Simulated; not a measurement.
# Lu6Ga8Cl2, a composed functional: a self-consistent calculation at fixed positions

Program: an electronic-structure code (development build), plane waves with its own PAW datasets. The cell is a known structure type with other elements put in, then strained and with its atoms displaced. It was generated, and needn't be a real material.

## Input

Lengths are in Å, energies in eV and positions fractional. Keys for the starting density, mixing and convergence are left out.

```yaml
crystal:
  lattice:
    - [-3.876899, 3.81524, 5.316145]
    - [3.860563, -3.840616, 5.322677]
    - [3.810119, 3.773837, -5.334478]
  atoms:
    - { symbol: Lu, position: [0.260442, 0.266479, 0.016415] }
    - { symbol: Lu, position: [0.756833, 0.748452, 0.009532] }
    - { symbol: Lu, position: [0.659708, 0.849093, 0.49979] }
    - { symbol: Lu, position: [0.846425, 0.337198, 0.184405] }
    - { symbol: Lu, position: [0.341927, 0.153168, 0.49216] }
    - { symbol: Lu, position: [0.160777, 0.662148, 0.816351] }
    - { symbol: Ga, position: [0.347206, 0.550337, 0.505523] }
    - { symbol: Ga, position: [0.559081, 0.061913, 0.216335] }
    - { symbol: Ga, position: [0.049084, 0.840968, 0.494955] }
    - { symbol: Ga, position: [0.844144, 0.353264, 0.797418] }
    - { symbol: Ga, position: [0.157136, 0.654892, 0.212762] }
    - { symbol: Ga, position: [0.94421, 0.148474, 0.498434] }
    - { symbol: Ga, position: [0.448006, 0.958884, 0.78914] }
    - { symbol: Ga, position: [0.655046, 0.443378, 0.493979] }
    - { symbol: Cl, position: [0.014073, 0.018385, 0.032579] }
    - { symbol: Cl, position: [0.498079, 0.497934, 0.989357] }
kpoints:
  mp_grid: { grid: [3, 3, 4], shift: [0.0, 0.5, 0.0] }
magnetization:
  spin_polarized: false
scf:
  occupations: { method: fermi_dirac }
  lower_state_search: "off"
hamiltonian:
  pseudopotentials: { kind: paw }
  xc:
    exchange: { pbe: { weight: 1.0, kappa: 1.095, mu: 0.1477 } }
    correlation: pbe
basis:
  ecutwfc: 420
```

## Result

- Free energy: -119961.0266 eV per cell, -7497.5642 eV per atom (its zero depends on the PAW datasets)
- Energy extrapolated to zero smearing: -119960.9526 eV per cell
- Valence electrons: 268
- k-points at the start of the run: 19
- Spin: not polarised

Electrons near each atom are the smooth valence density's integral over a sphere (radii in Å: Lu 1.40, Ga 1.40, Cl 1.28). The spheres may overlap, only waves up to 11 Å⁻¹ are summed, and the values aren't ionic charges.

| Atom | Electrons |
|---|---|
| Lu 1 | 22.97 |
| Lu 2 | 22.98 |
| Lu 3 | 22.82 |
| Lu 4 | 22.86 |
| Lu 5 | 22.88 |
| Lu 6 | 22.82 |
| Ga 7 | 12.31 |
| Ga 8 | 12.38 |
| Ga 9 | 12.35 |
| Ga 10 | 12.34 |
| Ga 11 | 12.37 |
| Ga 12 | 12.35 |
| Ga 13 | 12.29 |
| Ga 14 | 12.36 |
| Cl 15 | 6.33 |
| Cl 16 | 6.33 |

Long-wave Fourier components of the smooth valence density, as its integral over the cell times exp(-iG·r), in electrons:

| h k l | d, Å | Re | Im |
|---|---|---|---|
| 1 0 -1 | 6.231 | 1.23 | 1.34 |
| 0 1 0 | 6.212 | -0.44 | -1.99 |
| 0 1 -1 | 6.192 | -1.86 | 1.23 |
| 1 0 0 | 6.164 | -0.30 | 0.00 |
| 1 -1 0 | 5.442 | -6.16 | -0.79 |
| 0 0 1 | 5.348 | -6.28 | -6.26 |
| 1 1 -1 | 5.319 | -18.5 | -1.40 |
| 1 -1 -1 | 3.835 | -4.38 | 3.99 |
| 0 2 -1 | 3.806 | -31.6 | -3.02 |
| 2 0 -1 | 3.802 | -29.1 | 1.56 |
| 1 -1 1 | 3.794 | -3.16 | -3.92 |
| 1 1 -2 | 3.782 | -28.8 | -0.41 |
| 1 1 0 | 3.761 | -27.8 | 5.52 |
| 2 -1 -1 | 3.280 | 36.5 | -1.09 |

This state isn't known to be the ground state.
